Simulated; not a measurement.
# Ge4S4, a composed functional: a self-consistent calculation at fixed positions

Program: an electronic-structure code (development build), plane waves with its own PAW datasets. The cell matches entry 9008784 of the Crystallography Open Database, at 1.032 times its volume per atom.

## Input

Lengths are in Å, energies in eV and positions fractional. Keys for the starting density, mixing and convergence are left out.

```yaml
crystal:
  lattice:
    - [4.34549238, 0.0, 0.0]
    - [0.0, 10.55045127, 0.0]
    - [0.0, 0.0, 3.68861562]
  atoms:
    - { symbol: Ge, position: [0.106, 0.121, 0.25] }
    - { symbol: Ge, position: [0.894, 0.879, 0.75] }
    - { symbol: Ge, position: [0.606, 0.379, 0.75] }
    - { symbol: Ge, position: [0.394, 0.621, 0.25] }
    - { symbol: S, position: [0.503, 0.852, 0.25] }
    - { symbol: S, position: [0.497, 0.148, 0.75] }
    - { symbol: S, position: [0.003, 0.648, 0.75] }
    - { symbol: S, position: [0.997, 0.352, 0.25] }
kpoints:
  mp_grid: { grid: [4, 2, 5], shift: [0.5, 0.0, 0.0] }
magnetization:
  spin_polarized: false
scf:
  occupations: { method: gaussian, width: 0.0482 }
  lower_state_search: "off"
hamiltonian:
  pseudopotentials: { kind: paw }
  xc: { exchange: rpbe, correlation: none }
basis:
  ecutwfc: 420
```

## Result

- Free energy: -20588.3081 eV per cell, -2573.5385 eV per atom (its zero depends on the PAW datasets)
- Energy extrapolated to zero smearing: -20588.3081 eV per cell
- Valence electrons: 80
- k-points at the start of the run: 12
- Spin: not polarised

Electrons near each atom are the smooth valence density's integral over a sphere (radii in Å: Ge 1.40, S 1.32). The spheres may overlap, only waves up to 11 Å⁻¹ are summed, and the values aren't ionic charges.

| Atom | Electrons |
|---|---|
| Ge 1 | 12.62 |
| Ge 2 | 12.62 |
| Ge 3 | 12.62 |
| Ge 4 | 12.62 |
| S 5 | 5.35 |
| S 6 | 5.35 |
| S 7 | 5.35 |
| S 8 | 5.35 |

Long-wave Fourier components of the smooth valence density, as its integral over the cell times exp(-iG·r), in electrons:

| h k l | d, Å | Re | Im |
|---|---|---|---|
| 0 2 0 | 5.275 | -2.71 | 0.00 |
| 1 1 0 | 4.018 | 16.0 | 0.00 |
| 1 -1 0 | 4.018 | 16.0 | 0.00 |
| 1 2 0 | 3.354 | -25.2 | 0.00 |
| 1 -2 0 | 3.354 | 25.2 | 0.00 |
| 0 2 1 | 3.023 | -28.2 | 0.00 |
| 0 2 -1 | 3.023 | 28.2 | 0.00 |
| 1 0 1 | 2.812 | -22.5 | 0.00 |
| 1 0 -1 | 2.812 | 22.5 | 0.00 |
| 1 3 0 | 2.734 | -10.1 | 0.00 |
| 1 -3 0 | 2.734 | -10.1 | 0.00 |
| 1 1 1 | 2.717 | -26.8 | 0.00 |
| 1 1 -1 | 2.717 | 26.8 | 0.00 |
| 1 -1 1 | 2.717 | 26.8 | 0.00 |

This state isn't known to be the ground state.
